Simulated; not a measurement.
# Ag2Te4Ga2, r2SCAN with spin-orbit coupling: a self-consistent calculation at fixed positions

Program: an electronic-structure code (development build), plane waves with its own PAW datasets. The cell is strained, with displaced atoms. It was generated, and needn't be a real material.

## Input

Lengths are in Å, energies in eV and positions fractional. Keys for the starting density, mixing and convergence are left out.

```yaml
crystal:
  lattice:
    - [-0.035974, 6.180824, -0.000484]
    - [6.209531, -0.035974, -0.040847]
    - [3.12556, 3.072884, -5.879983]
  atoms:
    - { symbol: Ag, position: [0.003845, 0.004662, 0.997854] }
    - { symbol: Ag, position: [0.753543, 0.248661, 0.498366] }
    - { symbol: Te, position: [0.373208, 0.379383, 0.749944] }
    - { symbol: Te, position: [0.606862, 0.122008, 0.245335] }
    - { symbol: Te, position: [0.862909, 0.865313, 0.757446] }
    - { symbol: Te, position: [0.133568, 0.625579, 0.251583] }
    - { symbol: Ga, position: [0.505148, 0.507294, 0.99369] }
    - { symbol: Ga, position: [0.243592, 0.743703, 0.505195] }
kpoints:
  mp_grid: { grid: [4, 4, 3], shift: [0.5, 0.5, 0.5] }
magnetization:
  noncollinear: true
  spin_orbit: true
scf:
  occupations: { method: fermi_dirac }
hamiltonian:
  pseudopotentials: { kind: paw_fr }
  xc: r2scan
basis:
  ecutwfc: 500
```

## Result

- Free energy: -50704.0693 eV per cell, -6338.0087 eV per atom (its zero depends on the PAW datasets)
- Energy extrapolated to zero smearing: -50704.0692 eV per cell
- Valence electrons: 128
- k-points at the start of the run: 24
- Spin: spinor wavefunctions, with every site's spin moment under 0.01 μB

Electrons near each atom are the smooth valence density's integral over a sphere (radii in Å: Ag 1.40, Te 1.40, Ga 1.40). The spheres may overlap, only waves up to 11 Å⁻¹ are summed, and the values aren't ionic charges.

| Atom | Electrons |
|---|---|
| Ag 1 | 18.24 |
| Ag 2 | 18.21 |
| Te 3 | 14.28 |
| Te 4 | 14.26 |
| Te 5 | 14.28 |
| Te 6 | 14.27 |
| Ga 7 | 12.12 |
| Ga 8 | 12.08 |

Long-wave Fourier components of the smooth valence density, as the integral over the cell of the density times exp(-iG·r), in electrons:

| h k l | d, Å | Re | Im |
|---|---|---|---|
| 0 0 1 | 5.859 | 0.89 | 0.85 |
| 0 1 1 | 5.516 | 5.26 | 4.14 |
| 1 0 1 | 5.467 | 2.82 | -3.85 |
| 1 0 0 | 5.466 | 3.95 | 4.21 |
| 0 1 0 | 5.457 | 4.34 | -4.24 |
| 1 -1 0 | 4.406 | 0.06 | 0.81 |
| 1 1 1 | 4.355 | -0.14 | -1.23 |
| 1 -1 -1 | 3.537 | 49.0 | -43.3 |
| 1 1 2 | 3.511 | 49.0 | -42.4 |
| 1 -1 1 | 3.506 | 46.7 | 42.5 |
| 1 1 0 | 3.479 | 45.1 | 41.1 |
| 0 1 2 | 3.326 | 3.96 | -5.13 |
| 1 0 2 | 3.302 | 5.31 | 5.72 |
| 1 0 -1 | 3.301 | 4.63 | -3.95 |

This state isn't known to be the ground state.
